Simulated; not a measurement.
# Tl3Sn9, a composed functional: a self-consistent calculation at fixed positions

Program: an electronic-structure code (development build), plane waves with its own PAW datasets. The cell is a known structure type with other elements put in, at an estimated volume. It was generated, and needn't be a real material.

## Input

Lengths are in Å, energies in eV and positions fractional. Keys for the starting density, mixing and convergence are left out.

```yaml
crystal:
  lattice:
    - [0.0, 6.459439, 0.0]
    - [6.459439, 0.0, 0.0]
    - [3.229719, 3.229719, -7.996751]
  atoms:
    - { symbol: Tl, position: [0.0, 0.0, 0.0] }
    - { symbol: Sn, position: [0.606, 0.299, 0.788] }
    - { symbol: Sn, position: [0.701, 0.394, 0.212] }
    - { symbol: Sn, position: [0.606, 0.913, 0.788] }
    - { symbol: Sn, position: [0.087, 0.394, 0.212] }
    - { symbol: Sn, position: [0.5, 0.5, 0.0] }
    - { symbol: Sn, position: [0.776, 0.562, 0.448] }
    - { symbol: Sn, position: [0.438, 0.224, 0.552] }
    - { symbol: Sn, position: [0.776, 0.99, 0.448] }
    - { symbol: Sn, position: [0.01, 0.224, 0.552] }
    - { symbol: Tl, position: [0.367, 0.867, 0.266] }
    - { symbol: Tl, position: [0.133, 0.633, 0.734] }
kpoints:
  mp_grid: { grid: [3, 3, 3], shift: [0.0, 0.0, 0.5] }
magnetization:
  spin_polarized: false
scf:
  occupations: { method: fermi_dirac, width: 0.0241 }
  lower_state_search: "off"
hamiltonian:
  pseudopotentials: { kind: paw }
  xc: { exchange: { b88: 0.53, rpbe: 0.47 }, correlation: pbesol }
basis:
  ecutwfc: 420
```

## Result

- Free energy: -88896.6030 eV per cell, -7408.0503 eV per atom (its zero depends on the PAW datasets)
- Energy extrapolated to zero smearing: -88896.5941 eV per cell
- Valence electrons: 165
- k-points at the start of the run: 6
- Spin: not polarised

Electrons near each atom are the smooth valence density's integral over a sphere (radii in Å: Tl 1.40, Sn 1.40). The spheres may overlap, only waves up to 11 Å⁻¹ are summed, and the values aren't ionic charges.

| Atom | Electrons |
|---|---|
| Tl 1 | 11.18 |
| Sn 2 | 12.57 |
| Sn 3 | 12.57 |
| Sn 4 | 12.57 |
| Sn 5 | 12.57 |
| Sn 6 | 12.58 |
| Sn 7 | 12.51 |
| Sn 8 | 12.51 |
| Sn 9 | 12.51 |
| Sn 10 | 12.51 |
| Tl 11 | 11.18 |
| Tl 12 | 11.18 |

Long-wave Fourier components of the smooth valence density, as its integral over the cell times exp(-iG·r), in electrons:

| h k l | d, Å | Re | Im |
|---|---|---|---|
| 0 0 1 | 7.997 | -14.1 | 0.00 |
| 0 1 0 | 5.989 | -8.50 | -22.1 |
| 0 1 1 | 5.989 | -8.50 | 22.1 |
| 1 0 0 | 5.989 | -8.50 | 22.1 |
| 1 0 1 | 5.989 | -8.50 | -22.1 |
| 1 1 1 | 4.567 | -4.27 | 0.00 |
| 1 -1 0 | 4.567 | -4.27 | 0.00 |
| 0 1 2 | 4.112 | -7.40 | 0.38 |
| 0 1 -1 | 4.112 | -7.40 | -0.38 |
| 1 0 2 | 4.112 | -7.40 | -0.38 |
| 1 0 -1 | 4.112 | -7.40 | 0.38 |
| 0 0 2 | 3.998 | -2.30 | 0.00 |
| 1 1 0 | 3.966 | 8.77 | 0.00 |
| 1 1 2 | 3.966 | 8.77 | 0.00 |

This state isn't known to be the ground state.
